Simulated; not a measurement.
# Rh4P2, PBE: a self-consistent calculation at fixed positions

Program: an electronic-structure code (development build), plane waves with its own PAW datasets. The cell is strained, with displaced atoms. It was generated, and needn't be a real material.

## Input

Lengths are in Å, energies in eV and positions fractional. Keys for the starting density, mixing and convergence are left out.

```yaml
crystal:
  lattice:
    - [-2.782377, 0.005562, 2.793263]
    - [2.810117, -0.01256, 2.821003]
    - [-0.018122, 5.571653, -0.006998]
  atoms:
    - { symbol: Rh, position: [0.044904, 0.519799, 0.280981] }
    - { symbol: Rh, position: [0.458213, 0.020316, 0.723184] }
    - { symbol: Rh, position: [0.959012, 0.516427, 0.705447] }
    - { symbol: Rh, position: [0.481293, 0.043039, 0.27168] }
    - { symbol: P, position: [0.047366, 0.984823, 0.030442] }
    - { symbol: P, position: [0.540185, 0.537425, 0.510999] }
kpoints:
  mp_grid: { grid: [5, 5, 3], shift: [0.0, 0.5, 0.5] }
magnetization:
  spin_polarized: false
scf:
  occupations: { method: fermi_dirac }
  lower_state_search: "off"
hamiltonian:
  pseudopotentials: { kind: paw }
  xc: pbe
basis:
  ecutwfc: 420
```

## Result

- Free energy: -27124.7106 eV per cell, -4520.7851 eV per atom (its zero depends on the PAW datasets)
- Energy extrapolated to zero smearing: -27124.6631 eV per cell
- Valence electrons: 78
- k-points at the start of the run: 38
- Spin: not polarised

Electrons near each atom are the smooth valence density's integral over a sphere (radii in Å: Rh 1.40, P 1.39). The spheres may overlap, only waves up to 11 Å⁻¹ are summed, and the values aren't ionic charges.

| Atom | Electrons |
|---|---|
| Rh 1 | 16.72 |
| Rh 2 | 16.57 |
| Rh 3 | 16.80 |
| Rh 4 | 16.69 |
| P 5 | 5.10 |
| P 6 | 6.25 |

Long-wave Fourier components of the smooth valence density, as the integral over the cell of the density times exp(-iG·r), in electrons:

| h k l | d, Å | Re | Im |
|---|---|---|---|
| 0 0 1 | 5.572 | -11.5 | -0.79 |
| 0 1 0 | 3.982 | -0.36 | -1.23 |
| 1 0 0 | 3.942 | -0.47 | -5.25 |
| 0 1 -1 | 3.249 | 7.22 | -0.18 |
| 0 1 1 | 3.230 | 4.52 | -0.28 |
| 1 0 1 | 3.223 | -2.53 | -0.88 |
| 1 0 -1 | 3.214 | 6.46 | -0.32 |
| 1 1 0 | 2.807 | -36.4 | 1.50 |
| 1 -1 0 | 2.796 | -35.1 | -10.3 |
| 0 0 2 | 2.786 | -34.0 | -3.01 |
| 1 1 -1 | 2.509 | -0.55 | 0.54 |
| 1 -1 1 | 2.506 | 10.9 | 1.87 |
| 1 1 1 | 2.504 | 14.3 | -0.53 |
| 1 -1 -1 | 2.493 | 2.09 | 0.71 |

This state isn't known to be the ground state.
